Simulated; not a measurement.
# Tm2Pt4Si4, r2SCAN: a self-consistent calculation at fixed positions

Program: an electronic-structure code (development build), plane waves with its own PAW datasets. The cell is a known structure type with other elements put in, at an estimated volume. It was generated, and needn't be a real material.

## Input

Lengths are in Å, energies in eV and positions fractional. Keys for the starting density, mixing and convergence are left out.

```yaml
crystal:
  lattice:
    - [4.21554592, 0.0, 0.0]
    - [0.0, 4.21554592, 0.0]
    - [0.0, 0.0, 9.7329582]
  atoms:
    - { symbol: Tm, position: [0.0, 0.5, 0.2515], spin: 2.0 }
    - { symbol: Tm, position: [0.5, 0.0, 0.7485], spin: 2.0 }
    - { symbol: Pt, position: [0.0, 0.0, 0.0] }
    - { symbol: Pt, position: [0.5, 0.5, 0.0] }
    - { symbol: Pt, position: [0.0, 0.5, 0.6221] }
    - { symbol: Pt, position: [0.5, 0.0, 0.3779] }
    - { symbol: Si, position: [0.0, 0.5, 0.8665] }
    - { symbol: Si, position: [0.5, 0.0, 0.1335] }
    - { symbol: Si, position: [0.0, 0.0, 0.5] }
    - { symbol: Si, position: [0.5, 0.5, 0.5] }
kpoints:
  mp_grid: { grid: [4, 4, 2], shift: [0.5, 0.5, 0.0] }
magnetization:
  spin_polarized: true
scf:
  occupations: { method: cold, width: 0.1316 }
hamiltonian:
  pseudopotentials: { kind: paw }
  xc: r2scan
basis:
  ecutwfc: 500
```

## Result

- Free energy: -78560.3322 eV per cell, -7856.0332 eV per atom (its zero depends on the PAW datasets)
- Energy extrapolated to zero smearing: -78560.3253 eV per cell
- Valence electrons: 134
- k-points at the start of the run: 16 (the crystal's symmetry wasn't imposed)
- Spin: collinear
- Total spin moment of the cell: about 3.0 μB

Electrons near each atom are the smooth valence density's integral over a sphere (radii in Å: Tm 1.40, Pt 1.40, Si 1.40). The spheres may overlap, only waves up to 11 Å⁻¹ are summed, and the values aren't ionic charges. The spin moments are the program's own, from other spheres that don't overlap.

| Atom | Electrons | Spin moment, μB |
|---|---|---|
| Tm 1 | 20.74 | 1.57 |
| Tm 2 | 20.74 | 1.57 |
| Pt 3 | 17.22 | -0.01 |
| Pt 4 | 17.22 | -0.01 |
| Pt 5 | 17.45 | -0.01 |
| Pt 6 | 17.45 | -0.01 |
| Si 7 | 3.82 | -0.01 |
| Si 8 | 3.82 | -0.01 |
| Si 9 | 3.79 | -0.01 |
| Si 10 | 3.79 | -0.01 |

Long-wave Fourier components of the smooth valence density, as its integral over the cell times exp(-iG·r), in electrons:

| h k l | d, Å | Re | Im |
|---|---|---|---|
| 0 0 1 | 9.733 | 6.82 | 0.00 |
| 0 0 2 | 4.867 | -3.85 | 0.00 |
| 0 1 1 | 3.868 | 0.00 | 14.5 |
| 0 1 -1 | 3.868 | 0.00 | -14.5 |
| 1 0 1 | 3.868 | 0.00 | -14.5 |
| 1 0 -1 | 3.868 | 0.00 | 14.5 |
| 0 0 3 | 3.244 | 35.1 | 0.00 |
| 0 1 2 | 3.186 | 0.00 | 19.9 |
| 0 1 -2 | 3.186 | 0.00 | -19.9 |
| 1 0 2 | 3.186 | 0.00 | -19.9 |
| 1 0 -2 | 3.186 | 0.00 | 19.9 |
| 1 1 0 | 2.981 | -31.1 | 0.00 |
| 1 -1 0 | 2.981 | -31.1 | 0.00 |
| 1 1 1 | 2.850 | 32.9 | 0.00 |

This state isn't known to be the ground state. An open f shell has many self-consistent states, and a run often ends in a higher one.
